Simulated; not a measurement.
# Ni3Nb, r2SCAN: a self-consistent calculation at fixed positions

Program: an electronic-structure code (development build), plane waves with its own PAW datasets. The cell is a known structure type with other elements put in, then strained and with its atoms displaced. It was generated, and needn't be a real material.

## Input

Lengths are in Å, energies in eV and positions fractional. Keys for the starting density, mixing and convergence are left out.

```yaml
crystal:
  lattice:
    - [3.739793, -0.056392, 0.056661]
    - [-0.056392, 3.787712, 0.01795]
    - [0.056661, 0.01795, 3.727383]
  atoms:
    - { symbol: Ni, position: [0.072066, 0.425077, 0.461802] }
    - { symbol: Ni, position: [0.5133, 0.052377, 0.53742] }
    - { symbol: Ni, position: [0.51256, 0.561324, 0.001124] }
    - { symbol: Nb, position: [0.95574, 0.020182, 0.053783] }
kpoints:
  mp_grid: { grid: [5, 5, 5], shift: [0.5, 0.0, 0.0] }
magnetization:
  spin_polarized: false
scf:
  occupations: { method: methfessel_paxton, width: 0.0164 }
  lower_state_search: "off"
hamiltonian:
  pseudopotentials: { kind: paw }
  xc: r2scan
basis:
  ecutwfc: 500
```

## Result

- Free energy: -22098.7956 eV per cell, -5524.6989 eV per atom (its zero depends on the PAW datasets)
- Energy extrapolated to zero smearing: -22098.7956 eV per cell
- Valence electrons: 67
- k-points at the start of the run: 63
- Spin: not polarised

Electrons near each atom are the smooth valence density's integral over a sphere (radii in Å: Ni 1.38, Nb 1.40). The spheres may overlap, only waves up to 11 Å⁻¹ are summed, and the values aren't ionic charges.

| Atom | Electrons |
|---|---|
| Ni 1 | 18.10 |
| Ni 2 | 18.01 |
| Ni 3 | 17.86 |
| Nb 4 | 11.55 |

Long-wave Fourier components of the smooth valence density, as the integral over the cell of the density times exp(-iG·r), in electrons:

| h k l | d, Å | Re | Im |
|---|---|---|---|
| 0 1 0 | 3.786 | -4.72 | -7.09 |
| 1 0 0 | 3.737 | -8.34 | -1.79 |
| 0 0 1 | 3.726 | -6.26 | -2.95 |
| 1 -1 0 | 2.701 | -2.53 | 13.5 |
| 1 0 1 | 2.680 | -7.30 | -0.60 |
| 0 1 1 | 2.669 | -7.78 | 17.6 |
| 0 1 -1 | 2.642 | -6.51 | 10.1 |
| 1 1 0 | 2.620 | -7.32 | -0.05 |
| 1 0 -1 | 2.599 | -5.22 | 14.2 |
| 1 -1 1 | 2.202 | 35.2 | -3.37 |
| 1 1 1 | 2.173 | 33.8 | -9.71 |
| 1 -1 -1 | 2.172 | 28.0 | 1.24 |
| 1 1 -1 | 2.115 | 34.9 | -7.24 |
| 0 2 0 | 1.893 | 24.0 | -5.84 |

This state isn't known to be the ground state. Spin polarisation was switched off, and a magnetic state may lie much lower.
